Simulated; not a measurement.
# Ni2F4, HSE06: a self-consistent calculation at fixed positions

Program: an electronic-structure code (development build), plane waves with its own PAW datasets. The cell is a known structure type with other elements put in, then strained and with its atoms displaced. It was generated, and needn't be a real material.

## Input

Lengths are in Å, energies in eV and positions fractional. Keys for the starting density, mixing and convergence are left out.

```yaml
crystal:
  lattice:
    - [4.456011, -0.045076, -0.118451]
    - [-0.045076, 4.773409, -0.014684]
    - [-0.081658, -0.010123, 3.153227]
  atoms:
    - { symbol: Ni, position: [0.988451, 0.039331, 0.987713], spin: 2.0 }
    - { symbol: Ni, position: [0.49757, 0.516322, 0.489537], spin: 2.0 }
    - { symbol: F, position: [0.311198, 0.317159, 0.025719] }
    - { symbol: F, position: [0.207653, 0.778239, 0.462304] }
    - { symbol: F, position: [0.68313, 0.666612, 0.977447] }
    - { symbol: F, position: [0.810386, 0.177059, 0.521852] }
kpoints:
  mp_grid: { grid: [2, 2, 3], shift: [0, 0, 0] }
magnetization:
  spin_polarized: true
scf:
  occupations: { method: gaussian, width: 0.0131 }
  lower_state_search: full
hamiltonian:
  pseudopotentials: { kind: paw }
  xc: hse06
basis:
  ecutwfc: 420
```

## Result

The hybrid ran on the mesh above. Its free energy and density were then corrected to a 4×4×6 mesh, by adding the change that a PBE run showed between the two meshes.

- Free energy: -14910.1598 eV per cell, -2485.0266 eV per atom (its zero depends on the PAW datasets)
- Valence electrons: 64
- k-points at the start of the run: 8
- Spin: collinear
- Total spin moment of the cell: about 0.0 μB

Electrons near each atom are the smooth valence density's integral over a sphere (radii in Å: Ni 1.38, F 0.96). The spheres may overlap, only waves up to 11 Å⁻¹ are summed, and the values aren't ionic charges. The spin moments are the program's own, from other spheres that don't overlap.

| Atom | Electrons | Spin moment, μB |
|---|---|---|
| Ni 1 | 17.67 | -1.68 |
| Ni 2 | 18.13 | 1.69 |
| F 3 | 6.81 | 0.02 |
| F 4 | 6.79 | 0.01 |
| F 5 | 6.81 | 0.04 |
| F 6 | 6.84 | -0.05 |

Long-wave Fourier components of the smooth valence density, as its integral over the cell times exp(-iG·r), in electrons:

| h k l | d, Å | Re | Im |
|---|---|---|---|
| 0 1 0 | 4.773 | -2.31 | -1.89 |
| 1 0 0 | 4.451 | -1.02 | 0.52 |
| 1 -1 0 | 3.288 | 29.4 | 7.43 |
| 1 1 0 | 3.223 | 31.4 | -3.17 |
| 0 0 1 | 3.150 | 0.05 | -0.52 |
| 0 1 -1 | 2.638 | 16.2 | -6.79 |
| 1 0 -1 | 2.637 | 21.3 | -0.62 |
| 0 1 1 | 2.620 | 17.7 | -3.10 |
| 1 0 1 | 2.510 | 14.3 | 2.82 |
| 0 2 0 | 2.386 | 9.28 | -10.8 |
| 1 -1 -1 | 2.314 | 16.7 | -0.04 |
| 1 1 -1 | 2.303 | -16.2 | -2.00 |
| 1 -1 1 | 2.237 | 14.2 | 1.03 |
| 2 0 0 | 2.225 | 9.43 | 2.60 |

This state isn't known to be the ground state.
